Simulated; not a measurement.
# Pd3Tl3Nd3, PBE: a self-consistent calculation at fixed positions

Program: an electronic-structure code (development build), plane waves with its own PAW datasets. The cell matches entry 1523609 of the Crystallography Open Database, at 1.004 times its volume per atom.

## Input

Lengths are in Å, energies in eV and positions fractional. Keys for the starting density, mixing and convergence are left out.

```yaml
crystal:
  lattice:
    - [3.911732, 6.775319, 0.0]
    - [-3.911732, 6.775319, 0.0]
    - [0.0, 0.0, 3.908728]
  atoms:
    - { symbol: Pd, position: [0.0, 0.0, 0.5] }
    - { symbol: Tl, position: [0.245, 0.755, 0.0] }
    - { symbol: Tl, position: [0.755, 0.0, 0.0] }
    - { symbol: Tl, position: [0.0, 0.245, 0.0] }
    - { symbol: Nd, position: [0.585, 0.415, 0.5] }
    - { symbol: Nd, position: [0.415, 0.0, 0.5] }
    - { symbol: Nd, position: [0.0, 0.585, 0.5] }
    - { symbol: Pd, position: [0.3333, 0.3334, 0.0] }
    - { symbol: Pd, position: [0.6667, 0.6666, 0.0] }
kpoints:
  mp_grid: { grid: [3, 3, 5], shift: [0.0, 0.0, 0.5] }
magnetization:
  spin_polarized: false
scf:
  occupations: { method: fermi_dirac }
  lower_state_search: "off"
hamiltonian:
  pseudopotentials: { kind: paw }
  xc: pbe
basis:
  ecutwfc: 420
```

## Result

- Free energy: -77244.6047 eV per cell, -8582.7339 eV per atom (its zero depends on the PAW datasets)
- Energy extrapolated to zero smearing: -77243.6666 eV per cell
- Valence electrons: 135
- k-points at the start of the run: 12
- Spin: not polarised

Electrons near each atom are the smooth valence density's integral over a sphere (radii in Å: Pd 1.40, Tl 1.40, Nd 1.40). The spheres may overlap, only waves up to 11 Å⁻¹ are summed, and the values aren't ionic charges.

| Atom | Electrons |
|---|---|
| Pd 1 | 17.46 |
| Tl 2 | 11.46 |
| Tl 3 | 11.46 |
| Tl 4 | 11.46 |
| Nd 5 | 11.53 |
| Nd 6 | 11.54 |
| Nd 7 | 11.53 |
| Pd 8 | 17.31 |
| Pd 9 | 17.31 |

Long-wave Fourier components of the smooth valence density, as its integral over the cell times exp(-iG·r), in electrons:

| h k l | d, Å | Re | Im |
|---|---|---|---|
| 1 0 0 | 6.775 | 3.53 | 0.00 |
| 1 1 0 | 6.775 | 3.53 | 0.00 |
| 0 1 0 | 6.775 | 3.52 | 0.00 |
| 2 1 0 | 3.912 | 22.6 | -0.68 |
| 1 -1 0 | 3.912 | 22.6 | 0.68 |
| 1 2 0 | 3.912 | 22.6 | 0.68 |
| 0 0 1 | 3.909 | 14.3 | 0.00 |
| 2 0 0 | 3.388 | 6.95 | 0.00 |
| 2 2 0 | 3.388 | 6.95 | 0.00 |
| 0 2 0 | 3.388 | 6.98 | 0.00 |
| 1 0 1 | 3.386 | -11.8 | 0.00 |
| 1 0 -1 | 3.386 | -11.8 | 0.00 |
| 1 1 1 | 3.386 | -11.8 | 0.00 |
| 1 1 -1 | 3.386 | -11.8 | 0.00 |

This state isn't known to be the ground state.
